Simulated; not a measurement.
# La2Pt2K2F6, r2SCAN: a self-consistent calculation at fixed positions

Program: an electronic-structure code (development build), plane waves with its own PAW datasets. The cell is a known structure type with other elements put in, at an estimated volume. It was generated, and needn't be a real material.

## Input

Lengths are in Å, energies in eV and positions fractional. Keys for the starting density, mixing and convergence are left out.

```yaml
crystal:
  lattice:
    - [0.0, 4.164808, 0.0]
    - [7.016196, -2.082404, 0.0]
    - [2.097991, 0.0, -7.49195]
  atoms:
    - { symbol: La, position: [0.65026, 0.30052, 0.91728] }
    - { symbol: La, position: [0.34974, 0.69948, 0.08272] }
    - { symbol: Pt, position: [0.00608, 0.01216, 0.22541] }
    - { symbol: Pt, position: [0.99392, 0.98784, 0.77459] }
    - { symbol: K, position: [0.35744, 0.71488, 0.5652] }
    - { symbol: K, position: [0.64256, 0.28512, 0.4348] }
    - { symbol: F, position: [0.8345, 0.669, 0.8642] }
    - { symbol: F, position: [0.1655, 0.331, 0.1358] }
    - { symbol: F, position: [0.4941, 0.9882, 0.797] }
    - { symbol: F, position: [0.5059, 0.0118, 0.203] }
    - { symbol: F, position: [0.151, 0.302, 0.7138] }
    - { symbol: F, position: [0.849, 0.698, 0.2862] }
kpoints:
  mp_grid: { grid: [5, 3, 3], shift: [0.0, 0.0, 0.0] }
magnetization:
  spin_polarized: false
scf:
  occupations: { method: cold, width: 0.0252 }
  lower_state_search: "off"
hamiltonian:
  pseudopotentials: { kind: paw }
  xc: r2scan
basis:
  ecutwfc: 500
```

## Result

- Free energy: -45550.2077 eV per cell, -3795.8506 eV per atom (its zero depends on the PAW datasets)
- Energy extrapolated to zero smearing: -45550.2081 eV per cell
- Valence electrons: 118
- k-points at the start of the run: 23
- Spin: not polarised

Electrons near each atom are the smooth valence density's integral over a sphere (radii in Å: La 1.40, Pt 1.40, K 1.40, F 0.96). The spheres may overlap, only waves up to 11 Å⁻¹ are summed, and the values aren't ionic charges.

| Atom | Electrons |
|---|---|
| La 1 | 8.15 |
| La 2 | 8.15 |
| Pt 3 | 17.13 |
| Pt 4 | 17.13 |
| K 5 | 7.84 |
| K 6 | 7.84 |
| F 7 | 6.74 |
| F 8 | 6.74 |
| F 9 | 6.79 |
| F 10 | 6.79 |
| F 11 | 6.73 |
| F 12 | 6.73 |

Long-wave Fourier components of the smooth valence density, as its integral over the cell times exp(-iG·r), in electrons:

| h k l | d, Å | Re | Im |
|---|---|---|---|
| 0 0 1 | 7.492 | 15.9 | 0.00 |
| 0 1 0 | 6.756 | 26.3 | 0.00 |
| 0 1 1 | 5.865 | 5.87 | 0.00 |
| 0 1 -1 | 4.455 | 2.52 | 0.00 |
| 1 0 0 | 3.980 | 13.7 | 0.00 |
| 1 -1 0 | 3.980 | 13.7 | 0.00 |
| 0 0 2 | 3.746 | -33.0 | 0.00 |
| 0 1 2 | 3.730 | -32.4 | 0.00 |
| 1 0 1 | 3.637 | 4.86 | 0.00 |
| 1 -1 -1 | 3.637 | 4.86 | 0.00 |
| 0 2 1 | 3.448 | 1.85 | 0.00 |
| 1 0 -1 | 3.405 | 3.33 | 0.00 |
| 1 -1 1 | 3.405 | 3.33 | 0.00 |
| 0 2 0 | 3.378 | 2.54 | 0.00 |

This state isn't known to be the ground state.
